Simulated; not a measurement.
# Ni2TbP2, PBE +U: a self-consistent calculation at fixed positions

Program: an electronic-structure code (development build), plane waves with its own PAW datasets. The cell is strained, with displaced atoms. It was generated, and needn't be a real material.

## Input

Lengths are in Å, energies in eV and positions fractional. Keys for the starting density, mixing and convergence are left out.

```yaml
crystal:
  lattice:
    - [0.017389, 3.927993, 0.004037]
    - [3.93907, 0.017389, 0.019912]
    - [1.954143, 1.967808, -4.714574]
  atoms:
    - { symbol: Ni, position: [0.776146, 0.224982, 0.526188] }
    - { symbol: Ni, position: [0.228778, 0.779295, 0.506403] }
    - { symbol: Tb, position: [0.034586, 0.01178, 0.01142] }
    - { symbol: P, position: [0.36654, 0.34613, 0.255991] }
    - { symbol: P, position: [0.635131, 0.619759, 0.742707] }
kpoints:
  mp_grid: { grid: [5, 5, 4], shift: [0.0, 0.5, 0.0] }
magnetization:
  spin_polarized: true
scf:
  occupations: { method: fermi_dirac }
hamiltonian:
  pseudopotentials: { kind: paw }
  xc: pbe
  hubbard:
    projectors: atomic
    sites:
      - { species: Ni, l: d, u_eff: 1.22 }
      - { species: Tb, l: f, u_eff: 2.52 }
basis:
  ecutwfc: 420
```

## Result

- Free energy: -23138.0034 eV per cell, -4627.6007 eV per atom (its zero depends on the PAW datasets)
- Energy extrapolated to zero smearing: -23137.9733 eV per cell
- Valence electrons: 65
- k-points at the start of the run: 51
- Spin: collinear
- Total spin moment of the cell: about 6.0 μB

Electrons near each atom are the smooth valence density's integral over a sphere (radii in Å: Ni 1.38, Tb 1.40, P 1.39). The spheres may overlap, only waves up to 11 Å⁻¹ are summed, and the values aren't ionic charges. The spin moments are the program's own, from other spheres that don't overlap.

| Atom | Electrons | Spin moment, μB |
|---|---|---|
| Ni 1 | 18.23 | -0.01 |
| Ni 2 | 18.26 | -0.01 |
| Tb 3 | 16.80 | 5.95 |
| P 4 | 5.02 | -0.01 |
| P 5 | 5.06 | -0.01 |

Long-wave Fourier components of the smooth valence density, as the integral over the cell of the density times exp(-iG·r), in electrons:

| h k l | d, Å | Re | Im |
|---|---|---|---|
| 0 0 1 | 4.726 | -17.0 | 2.18 |
| 0 1 0 | 3.649 | 15.0 | -1.42 |
| 1 0 0 | 3.630 | 13.9 | -2.91 |
| 1 0 1 | 3.625 | 2.82 | -3.02 |
| 0 1 1 | 3.623 | 6.18 | -1.95 |
| 1 1 1 | 2.794 | -13.1 | -0.05 |
| 1 -1 0 | 2.769 | -11.4 | -1.84 |
| 0 1 -1 | 2.473 | 5.64 | -0.37 |
| 1 0 -1 | 2.460 | 8.98 | -1.60 |
| 1 0 2 | 2.455 | 16.9 | -4.82 |
| 0 1 2 | 2.448 | 11.9 | -2.14 |
| 1 1 0 | 2.414 | 32.9 | -3.45 |
| 1 1 2 | 2.396 | 31.8 | -9.47 |
| 1 -1 1 | 2.395 | 31.2 | -4.29 |

This state isn't known to be the ground state. An open f shell has many self-consistent states, and a run often ends in a higher one.
